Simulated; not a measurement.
# Ba2MnTeO6, PBE: a self-consistent calculation at fixed positions

Program: an electronic-structure code (development build), plane waves with its own PAW datasets. The cell is strained, with displaced atoms. It was generated, and needn't be a real material.

## Input

Lengths are in Å, energies in eV and positions fractional. Keys for the starting density, mixing and convergence are left out.

```yaml
crystal:
  lattice:
    - [-0.022807, 4.395437, 4.060163]
    - [4.209773, 0.044569, 3.992788]
    - [4.23094, 4.349228, 0.023402]
  atoms:
    - { symbol: Ba, position: [0.247064, 0.267463, 0.240076] }
    - { symbol: Ba, position: [0.750421, 0.757233, 0.745329] }
    - { symbol: Mn, position: [0.997863, 0.002543, 0.997747] }
    - { symbol: Te, position: [0.500845, 0.506092, 0.500404] }
    - { symbol: O, position: [0.737551, 0.245344, 0.278879] }
    - { symbol: O, position: [0.258467, 0.733796, 0.264719] }
    - { symbol: O, position: [0.268305, 0.727295, 0.729967] }
    - { symbol: O, position: [0.729033, 0.260274, 0.742209] }
    - { symbol: O, position: [0.255066, 0.265092, 0.747196] }
    - { symbol: O, position: [0.720139, 0.730201, 0.267536] }
kpoints:
  mp_grid: { grid: [4, 4, 4], shift: [0.0, 0.5, 0.0] }
magnetization:
  spin_polarized: false
scf:
  occupations: { method: fermi_dirac }
  lower_state_search: "off"
hamiltonian:
  pseudopotentials: { kind: paw }
  xc: pbe
basis:
  ecutwfc: 420
```

## Result

- Free energy: -26183.8781 eV per cell, -2618.3878 eV per atom (its zero depends on the PAW datasets)
- Energy extrapolated to zero smearing: -26183.6874 eV per cell
- Valence electrons: 87
- k-points at the start of the run: 32
- Spin: not polarised

Electrons near each atom are the smooth valence density's integral over a sphere (radii in Å: Ba 1.40, Mn 1.40, Te 1.40, O 0.95). The spheres may overlap, only waves up to 11 Å⁻¹ are summed, and the values aren't ionic charges.

| Atom | Electrons |
|---|---|
| Ba 1 | 7.36 |
| Ba 2 | 7.36 |
| Mn 3 | 14.08 |
| Te 4 | 15.21 |
| O 5 | 5.64 |
| O 6 | 5.62 |
| O 7 | 5.71 |
| O 8 | 5.64 |
| O 9 | 5.69 |
| O 10 | 5.81 |

Long-wave Fourier components of the smooth valence density, as the integral over the cell of the density times exp(-iG·r), in electrons:

| h k l | d, Å | Re | Im |
|---|---|---|---|
| 1 0 0 | 4.894 | -2.82 | 0.11 |
| 1 1 1 | 4.857 | -3.41 | 0.50 |
| 0 0 1 | 4.822 | -2.60 | 0.32 |
| 0 1 0 | 4.788 | -2.76 | 0.17 |
| 1 0 1 | 4.349 | 23.2 | -0.71 |
| 0 1 1 | 4.232 | 23.3 | -1.11 |
| 1 1 0 | 4.014 | 23.2 | 0.58 |
| 1 -1 0 | 3.033 | 17.7 | 2.54 |
| 1 1 2 | 3.033 | 17.8 | -0.26 |
| 2 1 1 | 2.982 | 17.6 | -1.89 |
| 1 0 -1 | 2.928 | 17.2 | -0.92 |
| 0 1 -1 | 2.918 | 16.8 | -1.32 |
| 1 2 1 | 2.897 | 17.0 | -2.59 |
| 2 0 1 | 2.615 | 1.63 | 0.49 |

This state isn't known to be the ground state. Spin polarisation was switched off, and a magnetic state may lie much lower.
